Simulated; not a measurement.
# O6NbLaBa2, PBE: a self-consistent calculation at fixed positions

Program: an electronic-structure code (development build), plane waves with its own PAW datasets. The cell matches entry 1528503 of the Crystallography Open Database, at 1.033 times its volume per atom.

## Input

Lengths are in Å, energies in eV and positions fractional. Keys for the starting density, mixing and convergence are left out.

```yaml
crystal:
  lattice:
    - [3.079549, 3.079094, 4.349145]
    - [3.079549, -3.079094, 4.349145]
    - [3.132383, 3.079094, -4.349145]
  atoms:
    - { symbol: O, position: [0.28, 0.582, 0.302] }
    - { symbol: O, position: [0.72, 0.418, 0.698] }
    - { symbol: Nb, position: [0.5, 0.5, 1.0] }
    - { symbol: La, position: [0.0, 0.5, 0.5] }
    - { symbol: Ba, position: [0.7516, 0.9953, 0.2437] }
    - { symbol: Ba, position: [0.2484, 0.0047, 0.7563] }
    - { symbol: O, position: [0.271, 0.963, 0.192] }
    - { symbol: O, position: [0.229, 0.537, 0.808] }
    - { symbol: O, position: [0.729, 0.037, 0.808] }
    - { symbol: O, position: [0.771, 0.463, 0.192] }
kpoints:
  mp_grid: { grid: [4, 4, 4], shift: [0.5, 0.5, 0.0] }
magnetization:
  spin_polarized: false
scf:
  occupations: { method: fermi_dirac }
  lower_state_search: "off"
hamiltonian:
  pseudopotentials: { kind: paw }
  xc: pbe
basis:
  ecutwfc: 420
```

## Result

- Free energy: -26120.8053 eV per cell, -2612.0805 eV per atom (its zero depends on the PAW datasets)
- Energy extrapolated to zero smearing: -26120.8053 eV per cell
- Valence electrons: 80
- k-points at the start of the run: 20
- Spin: not polarised

Electrons near each atom are the smooth valence density's integral over a sphere (radii in Å: O 0.95, Nb 1.40, La 1.40, Ba 1.40). The spheres may overlap, only waves up to 11 Å⁻¹ are summed, and the values aren't ionic charges.

| Atom | Electrons |
|---|---|
| O 1 | 5.69 |
| O 2 | 5.69 |
| Nb 3 | 11.85 |
| La 4 | 8.36 |
| Ba 5 | 7.35 |
| Ba 6 | 7.35 |
| O 7 | 5.68 |
| O 8 | 5.68 |
| O 9 | 5.68 |
| O 10 | 5.68 |

Long-wave Fourier components of the smooth valence density, as its integral over the cell times exp(-iG·r), in electrons:

| h k l | d, Å | Re | Im |
|---|---|---|---|
| 0 0 1 | 5.070 | 7.32 | 0.00 |
| 1 1 0 | 5.041 | 11.7 | 0.00 |
| 0 1 -1 | 5.026 | -4.35 | 0.00 |
| 1 0 0 | 5.026 | -4.35 | 0.00 |
| 0 1 0 | 4.373 | -13.5 | 0.00 |
| 1 0 1 | 4.373 | -13.5 | 0.00 |
| 1 1 -1 | 4.349 | 14.9 | 0.00 |
| 1 1 1 | 3.106 | 6.50 | 0.00 |
| 0 1 -2 | 3.090 | -9.12 | 0.00 |
| 1 0 -1 | 3.090 | -9.12 | 0.00 |
| 1 -1 1 | 3.079 | 8.95 | 0.00 |
| 1 2 -1 | 3.077 | -12.4 | 0.00 |
| 2 1 0 | 3.077 | -12.4 | 0.00 |
| 0 1 1 | 2.646 | 4.13 | 0.00 |

This state isn't known to be the ground state.
